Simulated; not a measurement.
# In4N4, r2SCAN: a self-consistent calculation at fixed positions

Program: an electronic-structure code (development build), plane waves with its own PAW datasets. The cell is a known structure type with other elements put in, at an estimated volume, with no exact symmetry. It was generated, and needn't be a real material.

## Input

Lengths are in Å, energies in eV and positions fractional. Keys for the starting density, mixing and convergence are left out.

```yaml
crystal:
  lattice:
    - [5.10270948, 2.94817203, 0.0126456]
    - [-1.69718736, 2.94173528, -0.0053993]
    - [0.01453818, -0.00165279, 5.47532158]
  atoms:
    - { symbol: In, position: [0.161733, 0.507322, 0.993273] }
    - { symbol: In, position: [0.666422, 0.999303, 0.990195] }
    - { symbol: In, position: [0.340561, 0.007164, 0.508281] }
    - { symbol: In, position: [0.825133, 0.521403, 0.508154] }
    - { symbol: "N", position: [0.174494, 0.505844, 0.391915] }
    - { symbol: "N", position: [0.66176, 0.991199, 0.373882] }
    - { symbol: "N", position: [0.322136, 0.004367, 0.882526] }
    - { symbol: "N", position: [0.842418, 0.500019, 0.887717] }
kpoints:
  mp_grid: { grid: [3, 5, 4], shift: [0.0, 0.0, 0.5] }
magnetization:
  spin_polarized: false
scf:
  occupations: { method: fermi_dirac, width: 0.0385 }
  lower_state_search: "off"
hamiltonian:
  pseudopotentials: { kind: paw }
  xc: r2scan
basis:
  ecutwfc: 500
```

## Result

- Free energy: -23985.8604 eV per cell, -2998.2326 eV per atom (its zero depends on the PAW datasets)
- Energy extrapolated to zero smearing: -23985.8604 eV per cell
- Valence electrons: 72
- k-points at the start of the run: 30
- Spin: not polarised

Electrons near each atom are the smooth valence density's integral over a sphere (radii in Å: In 1.40, N 1.02). The spheres may overlap, only waves up to 11 Å⁻¹ are summed, and the values aren't ionic charges.

| Atom | Electrons |
|---|---|
| In 1 | 12.10 |
| In 2 | 11.96 |
| In 3 | 12.11 |
| In 4 | 11.94 |
| N 5 | 4.99 |
| N 6 | 5.06 |
| N 7 | 5.08 |
| N 8 | 5.11 |

Long-wave Fourier components of the smooth valence density, as the integral over the cell of the density times exp(-iG·r), in electrons:

| h k l | d, Å | Re | Im |
|---|---|---|---|
| 1 0 0 | 5.893 | -0.44 | 0.17 |
| 0 0 1 | 5.475 | 0.05 | 2.07 |
| 1 0 1 | 4.020 | 1.73 | 0.48 |
| 1 0 -1 | 4.003 | 1.17 | -0.53 |
| 0 1 0 | 3.396 | 0.07 | 1.40 |
| 2 0 0 | 2.947 | -21.7 | -0.32 |
| 1 1 0 | 2.943 | -23.0 | 0.71 |
| 1 -1 0 | 2.942 | -20.9 | -0.87 |
| 0 1 -1 | 2.890 | -0.12 | -0.53 |
| 0 1 1 | 2.882 | 0.35 | -0.62 |
| 0 0 2 | 2.738 | 29.2 | 13.0 |
| 2 0 1 | 2.599 | -6.61 | -15.8 |
| 1 -1 1 | 2.597 | 5.69 | 14.5 |
| 1 1 -1 | 2.593 | -6.13 | 15.1 |

This state isn't known to be the ground state.
